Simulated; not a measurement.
# Sr3Cr2N8, r2SCAN +U: a self-consistent calculation at fixed positions

Program: an electronic-structure code (development build), plane waves with its own PAW datasets. The cell is a slab in vacuum. It was generated, and needn't be a real material.

## Input

Lengths are in Å, energies in eV and positions fractional. Keys for the starting density, mixing and convergence are left out.

```yaml
crystal:
  lattice:
    - [5.763194, 0.0, 0.0]
    - [-0.041656, -7.67706, 0.0]
    - [0.0, 0.0, 21.27808299]
  atoms:
    - { symbol: Sr, position: [0.29331, 0.167638, 0.52262732] }
    - { symbol: Sr, position: [0.304764, 0.675155, 0.44290791] }
    - { symbol: Sr, position: [0.80825, 0.410589, 0.39947208] }
    - { symbol: Cr, position: [0.817508, 0.436106, 0.57101332], spin: 3.0 }
    - { symbol: Cr, position: [0.806373, 0.898721, 0.4831452], spin: 3.0 }
    - { symbol: "N", position: [0.827075, 0.242509, 0.60052792] }
    - { symbol: "N", position: [0.808718, 0.119184, 0.4521799] }
    - { symbol: "N", position: [0.81714, 0.738261, 0.43096164] }
    - { symbol: "N", position: [0.059206, 0.870366, 0.53576406] }
    - { symbol: "N", position: [0.558416, 0.871387, 0.53785163] }
    - { symbol: "N", position: [0.307113, 0.327686, 0.41301289] }
    - { symbol: "N", position: [0.061592, 0.464543, 0.51574573] }
    - { symbol: "N", position: [0.555799, 0.468125, 0.51642423] }
kpoints:
  mp_grid: { grid: [3, 3, 1], shift: [0.5, 0.5, 0.0] }
magnetization:
  spin_polarized: true
scf:
  occupations: { method: fermi_dirac }
hamiltonian:
  pseudopotentials: { kind: paw }
  xc: r2scan
  hubbard:
    sites: [{ species: Cr, l: d, u_eff: 2.66 }]
    projectors: all-electron-ortho-atomic
efield:
  axis: 3
  dipole_correction: true
  amplitude: 0.075
basis:
  ecutwfc: 500
```

## Result

- Free energy: -20496.7000 eV per cell, -1576.6692 eV per atom (its zero depends on the PAW datasets)
- Energy extrapolated to zero smearing: -20496.6553 eV per cell
- Valence electrons: 98
- k-points at the start of the run: 5
- Spin: collinear
- Total spin moment of the cell: about -6.0 μB

Electrons near each atom are the smooth valence density's integral over a sphere (radii in Å: Sr 1.40, Cr 1.40, N 1.02). The spheres may overlap, only waves up to 11 Å⁻¹ are summed, and the values aren't ionic charges. The spin moments are the program's own, from other spheres that don't overlap.

| Atom | Electrons | Spin moment, μB |
|---|---|---|
| Sr 1 | 7.97 | -0.03 |
| Sr 2 | 8.00 | -0.01 |
| Sr 3 | 8.01 | 0.00 |
| Cr 4 | 14.57 | 1.59 |
| Cr 5 | 15.20 | 1.05 |
| N 6 | 4.79 | -0.72 |
| N 7 | 4.62 | -0.82 |
| N 8 | 4.87 | -0.43 |
| N 9 | 4.53 | -1.00 |
| N 10 | 4.51 | -1.02 |
| N 11 | 4.38 | -1.45 |
| N 12 | 4.61 | -0.96 |
| N 13 | 4.54 | -1.08 |

Long-wave Fourier components of the smooth valence density, as its integral over the cell times exp(-iG·r), in electrons:

| h k l | d, Å | Re | Im |
|---|---|---|---|
| 0 0 1 | 21.278 | -90.2 | -3.14 |
| 0 0 2 | 10.639 | 69.5 | 4.50 |
| 0 1 0 | 7.677 | -9.79 | -4.29 |
| 0 1 1 | 7.221 | 11.2 | 3.17 |
| 0 1 -1 | 7.221 | 2.93 | 1.35 |
| 0 0 3 | 7.093 | -42.8 | -3.33 |
| 0 1 2 | 6.226 | -7.70 | 2.38 |
| 0 1 -2 | 6.226 | 7.50 | 3.24 |
| 1 0 0 | 5.763 | 11.4 | 23.2 |
| 1 0 1 | 5.563 | -12.5 | -18.9 |
| 1 0 -1 | 5.563 | -7.57 | -21.8 |
| 0 0 4 | 5.319 | 17.9 | 0.22 |
| 0 1 3 | 5.210 | 1.43 | -10.3 |
| 0 1 -3 | 5.210 | -18.1 | -6.47 |

This state isn't known to be the ground state.
